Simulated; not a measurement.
# O10RbNb3Sr2, a composed functional: a self-consistent calculation at fixed positions

Program: an electronic-structure code (development build), plane waves with its own PAW datasets. The cell is strained, with displaced atoms. It was generated, and needn't be a real material.

## Input

Lengths are in Å, energies in eV and positions fractional. Keys for the starting density, mixing and convergence are left out.

```yaml
crystal:
  lattice:
    - [3.93640171, 0.00465369, 0.00039324]
    - [0.00465369, 3.93923261, -0.00314298]
    - [0.00154202, -0.01232449, 15.43612986]
  atoms:
    - { symbol: O, position: [0.01363955, 0.49449269, 0.26513826] }
    - { symbol: O, position: [0.50669111, 0.99785694, 0.2656179] }
    - { symbol: O, position: [0.99188949, 0.502494, 0.73247677] }
    - { symbol: O, position: [0.49590496, 0.0153979, 0.73591894] }
    - { symbol: O, position: [0.00453576, 0.98636776, 0.39696712] }
    - { symbol: O, position: [0.00264924, 0.99151786, 0.60200557] }
    - { symbol: Rb, position: [0.49059562, 0.50368033, 0.50015988] }
    - { symbol: O, position: [0.99953519, 0.49516643, 0.00320382] }
    - { symbol: O, position: [0.49668657, 0.99045726, 0.99949041] }
    - { symbol: Nb, position: [0.00464863, 0.00580371, 3.35e-06] }
    - { symbol: Nb, position: [0.00865038, 0.99757749, 0.28833696] }
    - { symbol: Nb, position: [0.00102044, 0.99082498, 0.70803893] }
    - { symbol: Sr, position: [0.50336375, 0.49717368, 0.14364827] }
    - { symbol: Sr, position: [0.50959395, 0.50514271, 0.85487701] }
    - { symbol: O, position: [0.99751742, 0.00956706, 0.1247462] }
    - { symbol: O, position: [0.01006764, 0.00379583, 0.87128952] }
kpoints:
  mp_grid: { grid: [5, 5, 2], shift: [0.5, 0.5, 0.0] }
magnetization:
  spin_polarized: false
scf:
  occupations: { method: fermi_dirac, width: 0.1244 }
  lower_state_search: "off"
hamiltonian:
  pseudopotentials: { kind: paw }
  xc: { exchange: r2scan, correlation: pbesol }
basis:
  ecutwfc: 500
```

## Result

- Free energy: -29842.7189 eV per cell, -1865.1699 eV per atom (its zero depends on the PAW datasets)
- Energy extrapolated to zero smearing: -29842.7189 eV per cell
- Valence electrons: 128
- k-points at the start of the run: 26
- Spin: not polarised

Electrons near each atom are the smooth valence density's integral over a sphere (radii in Å: O 0.95, Rb 1.40, Nb 1.40, Sr 1.40). The spheres may overlap, only waves up to 11 Å⁻¹ are summed, and the values aren't ionic charges.

| Atom | Electrons |
|---|---|
| O 1 | 5.82 |
| O 2 | 5.82 |
| O 3 | 5.82 |
| O 4 | 5.81 |
| O 5 | 5.87 |
| O 6 | 5.94 |
| Rb 7 | 7.44 |
| O 8 | 5.85 |
| O 9 | 5.85 |
| Nb 10 | 12.19 |
| Nb 11 | 12.44 |
| Nb 12 | 12.58 |
| Sr 13 | 7.99 |
| Sr 14 | 7.99 |
| O 15 | 5.78 |
| O 16 | 5.74 |

Long-wave Fourier components of the smooth valence density, as its integral over the cell times exp(-iG·r), in electrons:

| h k l | d, Å | Re | Im |
|---|---|---|---|
| 0 0 1 | 15.436 | 17.9 | -0.03 |
| 0 0 2 | 7.718 | -13.3 | -0.72 |
| 0 0 3 | 5.145 | 16.9 | -0.25 |
| 0 1 0 | 3.939 | 28.3 | 0.43 |
| 1 0 0 | 3.936 | 28.3 | -1.27 |
| 0 0 4 | 3.859 | 22.2 | -0.69 |
| 0 1 -1 | 3.818 | 1.61 | -1.31 |
| 0 1 1 | 3.815 | 1.00 | -1.12 |
| 1 0 1 | 3.814 | 0.44 | 0.29 |
| 1 0 -1 | 3.814 | 1.75 | 0.55 |
| 0 1 -2 | 3.511 | -4.96 | -0.07 |
| 1 0 2 | 3.507 | -4.88 | -1.01 |
| 0 1 2 | 3.506 | -5.95 | 0.40 |
| 1 0 -2 | 3.506 | -5.85 | 0.48 |

This state isn't known to be the ground state.
